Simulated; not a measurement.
# Ti2Ni8B2, PBE: a self-consistent calculation at fixed positions

Program: an electronic-structure code (development build), plane waves with its own PAW datasets. The cell is a known structure type with other elements put in, then strained and with its atoms displaced. It was generated, and needn't be a real material.

## Input

Lengths are in Å, energies in eV and positions fractional. Keys for the starting density, mixing and convergence are left out.

```yaml
crystal:
  lattice:
    - [2.400559, 4.171366, -0.010671]
    - [-2.399886, 4.170977, -0.012639]
    - [0.00266, -0.018181, 6.476065]
  atoms:
    - { symbol: Ti, position: [0.001721, 0.00239, 0.483211] }
    - { symbol: Ni, position: [0.456141, 0.548579, 0.199246] }
    - { symbol: Ni, position: [0.534468, 0.000768, 0.223055] }
    - { symbol: Ni, position: [0.02774, 0.457855, 0.185664] }
    - { symbol: Ni, position: [0.988908, 0.540301, 0.838625] }
    - { symbol: Ni, position: [0.484255, 0.036791, 0.779503] }
    - { symbol: Ni, position: [0.488964, 0.548937, 0.758398] }
    - { symbol: Ni, position: [0.324232, 0.345966, 0.488481] }
    - { symbol: Ni, position: [0.674948, 0.61193, 0.517583] }
    - { symbol: Ti, position: [0.022338, 0.949461, 0.983025] }
    - { symbol: B, position: [0.310727, 0.361472, 0.021179] }
    - { symbol: B, position: [0.66661, 0.658222, 0.997441] }
kpoints:
  mp_grid: { grid: [4, 4, 3], shift: [0.0, 0.0, 0.0] }
magnetization:
  spin_polarized: false
scf:
  occupations: { method: fermi_dirac }
  lower_state_search: "off"
hamiltonian:
  pseudopotentials: { kind: paw }
  xc: pbe
basis:
  ecutwfc: 420
```

## Result

- Free energy: -52028.1412 eV per cell, -4335.6784 eV per atom (its zero depends on the PAW datasets)
- Energy extrapolated to zero smearing: -52027.9846 eV per cell
- Valence electrons: 174
- k-points at the start of the run: 26
- Spin: not polarised

Electrons near each atom are the smooth valence density's integral over a sphere (radii in Å: Ti 1.40, Ni 1.38, B 1.15). The spheres may overlap, only waves up to 11 Å⁻¹ are summed, and the values aren't ionic charges.

| Atom | Electrons |
|---|---|
| Ti 1 | 10.62 |
| Ni 2 | 18.64 |
| Ni 3 | 18.30 |
| Ni 4 | 18.93 |
| Ni 5 | 18.98 |
| Ni 6 | 18.21 |
| Ni 7 | 18.82 |
| Ni 8 | 18.07 |
| Ni 9 | 18.43 |
| Ti 10 | 11.03 |
| B 11 | 4.38 |
| B 12 | 3.79 |

Long-wave Fourier components of the smooth valence density, as its integral over the cell times exp(-iG·r), in electrons:

| h k l | d, Å | Re | Im |
|---|---|---|---|
| 0 0 1 | 6.476 | -0.84 | -0.07 |
| 1 1 0 | 4.171 | -25.5 | 2.63 |
| 1 0 0 | 4.161 | -27.9 | -6.64 |
| 0 1 0 | 4.160 | -34.2 | 5.65 |
| 1 1 -1 | 3.516 | -7.84 | 2.93 |
| 0 1 -1 | 3.506 | 9.86 | 7.52 |
| 1 0 -1 | 3.504 | 18.6 | -0.11 |
| 1 1 1 | 3.498 | -1.05 | 5.98 |
| 1 0 1 | 3.497 | 10.7 | -5.06 |
| 0 1 1 | 3.495 | -2.23 | 6.19 |
| 0 0 2 | 3.238 | -21.8 | -2.25 |
| 1 1 -2 | 2.565 | 24.0 | 4.88 |
| 0 1 -2 | 2.560 | 6.01 | -11.3 |
| 1 0 -2 | 2.558 | 30.4 | -8.69 |

This state isn't known to be the ground state.
